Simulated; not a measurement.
# B2Tm, HSE06: a self-consistent calculation at fixed positions

Program: an electronic-structure code (development build), plane waves with its own PAW datasets. The cell matches entry 1510846 of the Crystallography Open Database, at 1.027 times its volume per atom.

## Input

Lengths are in Å, energies in eV and positions fractional. Keys for the starting density, mixing and convergence are left out.

```yaml
crystal:
  lattice:
    - [3.28669106, 0.0, 0.0]
    - [-1.64334553, 2.84635336, 0.0]
    - [0.0, 0.0, 3.78111239]
  atoms:
    - { symbol: B, position: [0.3333, 0.6667, 0.5] }
    - { symbol: B, position: [0.6666, 0.3333, 0.5] }
    - { symbol: Tm, position: [0.0, 0.0, 0.0], spin: 2.0 }
kpoints:
  mp_grid: { grid: [6, 6, 5], shift: [0, 0, 0] }
magnetization:
  spin_polarized: true
scf:
  occupations: { method: methfessel_paxton, width: 0.1331 }
hamiltonian:
  pseudopotentials: { kind: paw }
  xc: hse06
basis:
  ecutwfc: 420
```

## Result

- Free energy: -13224.6031 eV per cell, -4408.2010 eV per atom (its zero depends on the PAW datasets)
- Energy extrapolated to zero smearing: -13224.6034 eV per cell
- Valence electrons: 29
- k-points at the start of the run: 39
- Spin: collinear
- Total spin moment of the cell: about 2.1 μB

Electrons near each atom are the smooth valence density's integral over a sphere (radii in Å: B 1.15, Tm 1.40). The spheres may overlap, only waves up to 11 Å⁻¹ are summed, and the values aren't ionic charges. The spin moments are the program's own, from other spheres that don't overlap.

| Atom | Electrons | Spin moment, μB |
|---|---|---|
| B 1 | 2.94 | -0.01 |
| B 2 | 2.94 | -0.01 |
| Tm 3 | 20.94 | 2.04 |

Long-wave Fourier components of the smooth valence density, as its integral over the cell times exp(-iG·r), in electrons:

| h k l | d, Å | Re | Im |
|---|---|---|---|
| 0 0 1 | 3.781 | 13.8 | 0.00 |
| 1 0 0 | 2.846 | 13.8 | 0.00 |
| 1 -1 0 | 2.846 | 13.8 | 0.00 |
| 0 1 0 | 2.846 | 13.8 | 0.00 |
| 1 0 1 | 2.274 | 13.6 | 0.00 |
| 1 0 -1 | 2.274 | 13.6 | 0.00 |
| 1 -1 1 | 2.274 | 13.6 | 0.00 |
| 1 -1 -1 | 2.274 | 13.6 | 0.00 |
| 0 1 1 | 2.274 | 13.6 | 0.00 |
| 0 1 -1 | 2.274 | 13.6 | 0.00 |
| 0 0 2 | 1.891 | 11.4 | 0.00 |
| 2 -1 0 | 1.643 | 9.30 | 0.00 |
| 1 1 0 | 1.643 | 9.30 | 0.00 |
| 1 -2 0 | 1.643 | 9.30 | 0.00 |

This state isn't known to be the ground state. A hybrid can settle in a wrong state on a partly filled d or f shell, so these values are doubtful.
